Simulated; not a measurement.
# Cu4O2Cl4, r2SCAN +U: a self-consistent calculation at fixed positions

Program: an electronic-structure code (development build), plane waves with its own PAW datasets. The cell matches entry 2002180 of the Crystallography Open Database, at 1.017 times its volume per atom.

## Input

Lengths are in Å, energies in eV and positions fractional. Keys for the starting density, mixing and convergence are left out.

```yaml
crystal:
  lattice:
    - [0.0, 4.827934, 3.75154]
    - [0.0, -4.827934, 3.75154]
    - [4.876198, 0.0, -3.75154]
  atoms:
    - { symbol: Cu, position: [0.0, 0.0, 0.0] }
    - { symbol: Cu, position: [0.5, 0.0, 0.5] }
    - { symbol: Cu, position: [0.5, 0.0, 0.0] }
    - { symbol: Cu, position: [0.5, 0.5, 0.5] }
    - { symbol: O, position: [0.375, 0.125, 0.25] }
    - { symbol: O, position: [0.625, 0.875, 0.75] }
    - { symbol: Cl, position: [0.074, 0.824, 0.648] }
    - { symbol: Cl, position: [0.676, 0.426, 0.852] }
    - { symbol: Cl, position: [0.926, 0.176, 0.352] }
    - { symbol: Cl, position: [0.324, 0.574, 0.148] }
kpoints:
  mp_grid: { grid: [4, 4, 4], shift: [0.0, 0.0, 0.0] }
magnetization:
  spin_polarized: true
  magnetic_field: 45.18
scf:
  occupations: { method: fermi_dirac, width: 0.0133 }
hamiltonian:
  pseudopotentials: { kind: paw }
  xc: r2scan
  hubbard:
    projectors: all-electron-ortho-atomic
    sites:
      - { species: Cu, l: d, u_eff: 4.86 }
      - { species: O, l: p, u_eff: 6.0 }
basis:
  ecutwfc: 500
```

## Result

- Free energy: -31991.7524 eV per cell, -3199.1752 eV per atom (its zero depends on the PAW datasets)
- Energy extrapolated to zero smearing: -31991.7524 eV per cell
- Valence electrons: 116
- k-points at the start of the run: 18
- Spin: collinear
- Total spin moment of the cell: about 4.0 μB

Electrons near each atom are the smooth valence density's integral over a sphere (radii in Å: Cu 1.40, O 0.95, Cl 1.28). The spheres may overlap, only waves up to 11 Å⁻¹ are summed, and the values aren't ionic charges. The spin moments are the program's own, from other spheres that don't overlap.

| Atom | Electrons | Spin moment, μB |
|---|---|---|
| Cu 1 | 18.61 | 0.72 |
| Cu 2 | 18.61 | 0.72 |
| Cu 3 | 18.61 | 0.72 |
| Cu 4 | 18.61 | 0.72 |
| O 5 | 5.81 | 0.24 |
| O 6 | 5.81 | 0.24 |
| Cl 7 | 6.26 | 0.13 |
| Cl 8 | 6.26 | 0.13 |
| Cl 9 | 6.26 | 0.13 |
| Cl 10 | 6.26 | 0.13 |

Long-wave Fourier components of the smooth valence density, as the integral over the cell of the density times exp(-iG·r), in electrons:

| h k l | d, Å | Re | Im |
|---|---|---|---|
| 0 1 0 | 5.064 | 36.7 | 0.00 |
| 0 1 -1 | 5.064 | 36.7 | 0.00 |
| 1 0 0 | 5.064 | -36.7 | 0.00 |
| 1 0 -1 | 5.064 | 36.7 | 0.00 |
| 1 -1 1 | 3.431 | 3.53 | 0.00 |
| 1 -1 -1 | 3.431 | -3.53 | 0.00 |
| 1 1 0 | 2.973 | 2.08 | 0.00 |
| 1 1 -2 | 2.973 | -2.08 | 0.00 |
| 0 2 -1 | 2.962 | 22.8 | 0.00 |
| 2 0 -1 | 2.962 | -22.8 | 0.00 |
| 0 1 1 | 2.850 | 14.5 | 0.00 |
| 0 1 -2 | 2.850 | 14.5 | 0.00 |
| 1 0 1 | 2.850 | 14.5 | 0.00 |
| 1 0 -2 | 2.850 | -14.5 | 0.00 |

This state isn't known to be the ground state.
